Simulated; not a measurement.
# Ti4O11Sr4, PBEsol: a self-consistent calculation at fixed positions

Program: an electronic-structure code (development build), plane waves with its own PAW datasets. The cell is a crystal's, with a point defect. It was generated, and needn't be a real material.

## Input

Lengths are in Å, energies in eV and positions fractional. Keys for the starting density, mixing and convergence are left out.

```yaml
crystal:
  lattice:
    - [3.90214159, 3.90214159, 0.0]
    - [-3.90214159, 3.90214159, 0.0]
    - [0.0, 0.0, 7.80428319]
  atoms:
    - { symbol: Ti, position: [0.0, 0.0, 0.0] }
    - { symbol: Ti, position: [0.0, 0.0, 0.5] }
    - { symbol: Ti, position: [0.5, 0.5, 0.0], spin: 1.0 }
    - { symbol: Ti, position: [0.5, 0.5, 0.5], spin: 1.0 }
    - { symbol: O, position: [0.25, 0.75, 0.0] }
    - { symbol: O, position: [0.25, 0.75, 0.5] }
    - { symbol: O, position: [0.75, 0.25, 0.0] }
    - { symbol: O, position: [0.75, 0.25, 0.5] }
    - { symbol: O, position: [0.25, 0.25, 0.0] }
    - { symbol: O, position: [0.25, 0.25, 0.5] }
    - { symbol: O, position: [0.75, 0.75, 0.0] }
    - { symbol: O, position: [0.75, 0.75, 0.5] }
    - { symbol: O, position: [0.0, 0.0, 0.25] }
    - { symbol: O, position: [0.0, 0.0, 0.75] }
    - { symbol: O, position: [0.5, 0.5, 0.25] }
    - { symbol: Sr, position: [0.5, 0.0, 0.25] }
    - { symbol: Sr, position: [0.5, 0.0, 0.75] }
    - { symbol: Sr, position: [0.0, 0.5, 0.25] }
    - { symbol: Sr, position: [0.0, 0.5, 0.75] }
kpoints:
  mp_grid: { grid: [3, 3, 3], shift: [0.0, 0.0, 0.0] }
magnetization:
  spin_polarized: true
scf:
  occupations: { method: gaussian, width: 0.0538 }
hamiltonian:
  pseudopotentials: { kind: paw }
  xc: pbesol
basis:
  ecutwfc: 420
```

## Result

- Free energy: -30064.8141 eV per cell, -1582.3586 eV per atom (its zero depends on the PAW datasets)
- Energy extrapolated to zero smearing: -30064.8096 eV per cell
- Valence electrons: 154
- k-points at the start of the run: 6
- Spin: collinear, with every site's spin moment under 0.01 μB

Electrons near each atom are the smooth valence density's integral over a sphere (radii in Å: Ti 1.40, O 0.95, Sr 1.40). The spheres may overlap, only waves up to 11 Å⁻¹ are summed, and the values aren't ionic charges.

| Atom | Electrons |
|---|---|
| Ti 1 | 12.14 |
| Ti 2 | 12.14 |
| Ti 3 | 11.86 |
| Ti 4 | 11.86 |
| O 5 | 5.71 |
| O 6 | 5.71 |
| O 7 | 5.71 |
| O 8 | 5.71 |
| O 9 | 5.71 |
| O 10 | 5.71 |
| O 11 | 5.71 |
| O 12 | 5.71 |
| O 13 | 5.72 |
| O 14 | 5.72 |
| O 15 | 5.70 |
| Sr 16 | 8.07 |
| Sr 17 | 8.08 |
| Sr 18 | 8.07 |
| Sr 19 | 8.08 |

Long-wave Fourier components of the smooth valence density, as its integral over the cell times exp(-iG·r), in electrons:

| h k l | d, Å | Re | Im |
|---|---|---|---|
| 0 0 1 | 7.804 | 0.00 | -5.77 |
| 0 1 0 | 5.519 | 5.55 | 0.00 |
| 1 0 0 | 5.519 | 5.55 | 0.00 |
| 0 1 1 | 4.506 | 0.00 | 5.32 |
| 0 1 -1 | 4.506 | 0.00 | -5.32 |
| 1 0 1 | 4.506 | 0.00 | 5.32 |
| 1 0 -1 | 4.506 | 0.00 | -5.32 |
| 0 0 2 | 3.902 | 35.6 | 0.00 |
| 1 1 0 | 3.902 | 25.4 | 0.00 |
| 1 -1 0 | 3.902 | 25.4 | 0.00 |
| 1 1 1 | 3.490 | 0.00 | -4.85 |
| 1 1 -1 | 3.490 | 0.00 | 4.85 |
| 1 -1 1 | 3.490 | 0.00 | -4.85 |
| 1 -1 -1 | 3.490 | 0.00 | 4.85 |

This state isn't known to be the ground state.
